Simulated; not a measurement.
# Se3Au3La3, PBE: a self-consistent calculation at fixed positions

Program: an electronic-structure code (development build), plane waves with its own PAW datasets. The cell is a known structure type with other elements put in, at an estimated volume. It was generated, and needn't be a real material.

## Input

Lengths are in Å, energies in eV and positions fractional. Keys for the starting density, mixing and convergence are left out.

```yaml
crystal:
  lattice:
    - [3.919839, 6.789359, 0.0]
    - [-3.919839, 6.789359, 0.0]
    - [0.0, 0.0, 4.147192]
  atoms:
    - { symbol: Se, position: [0.75076, 0.24924, 0.5] }
    - { symbol: Se, position: [0.24924, 0.0, 0.5] }
    - { symbol: Se, position: [0.0, 0.75076, 0.5] }
    - { symbol: Au, position: [0.0, 0.0, 0.0] }
    - { symbol: La, position: [0.40929, 0.59071, 0.0] }
    - { symbol: La, position: [0.59071, 0.0, 0.0] }
    - { symbol: La, position: [0.0, 0.40929, 0.0] }
    - { symbol: Au, position: [0.6667, 0.6666, 0.5] }
    - { symbol: Au, position: [0.3333, 0.3334, 0.5] }
kpoints:
  mp_grid: { grid: [3, 3, 4], shift: [0.0, 0.0, 0.5] }
magnetization:
  spin_polarized: false
scf:
  occupations: { method: cold, width: 0.1897 }
  lower_state_search: "off"
hamiltonian:
  pseudopotentials: { kind: paw }
  xc: pbe
basis:
  ecutwfc: 420
```

## Result

- Free energy: -74613.3778 eV per cell, -8290.3753 eV per atom (its zero depends on the PAW datasets)
- Energy extrapolated to zero smearing: -74613.3693 eV per cell
- Valence electrons: 138
- k-points at the start of the run: 8
- Spin: not polarised

Electrons near each atom are the smooth valence density's integral over a sphere (radii in Å: Se 1.40, Au 1.40, La 1.40). The spheres may overlap, only waves up to 11 Å⁻¹ are summed, and the values aren't ionic charges.

| Atom | Electrons |
|---|---|
| Se 1 | 14.95 |
| Se 2 | 14.95 |
| Se 3 | 14.95 |
| Au 4 | 17.80 |
| La 5 | 8.14 |
| La 6 | 8.14 |
| La 7 | 8.14 |
| Au 8 | 17.92 |
| Au 9 | 17.92 |

Long-wave Fourier components of the smooth valence density, as its integral over the cell times exp(-iG·r), in electrons:

| h k l | d, Å | Re | Im |
|---|---|---|---|
| 0 1 0 | 6.789 | 8.83 | 0.00 |
| 1 0 0 | 6.789 | 8.85 | 0.00 |
| 1 1 0 | 6.789 | 8.85 | 0.00 |
| 0 0 1 | 4.147 | -34.9 | 0.00 |
| 1 2 0 | 3.920 | 22.9 | -13.6 |
| 1 -1 0 | 3.920 | 22.9 | -13.6 |
| 2 1 0 | 3.920 | 22.9 | 13.6 |
| 0 1 1 | 3.539 | 11.0 | 0.00 |
| 0 1 -1 | 3.539 | 11.0 | 0.00 |
| 1 0 1 | 3.539 | 11.0 | 0.00 |
| 1 0 -1 | 3.539 | 11.0 | 0.00 |
| 1 1 1 | 3.539 | 11.0 | 0.00 |
| 1 1 -1 | 3.539 | 11.0 | 0.00 |
| 0 2 0 | 3.395 | -2.95 | 0.00 |

This state isn't known to be the ground state.
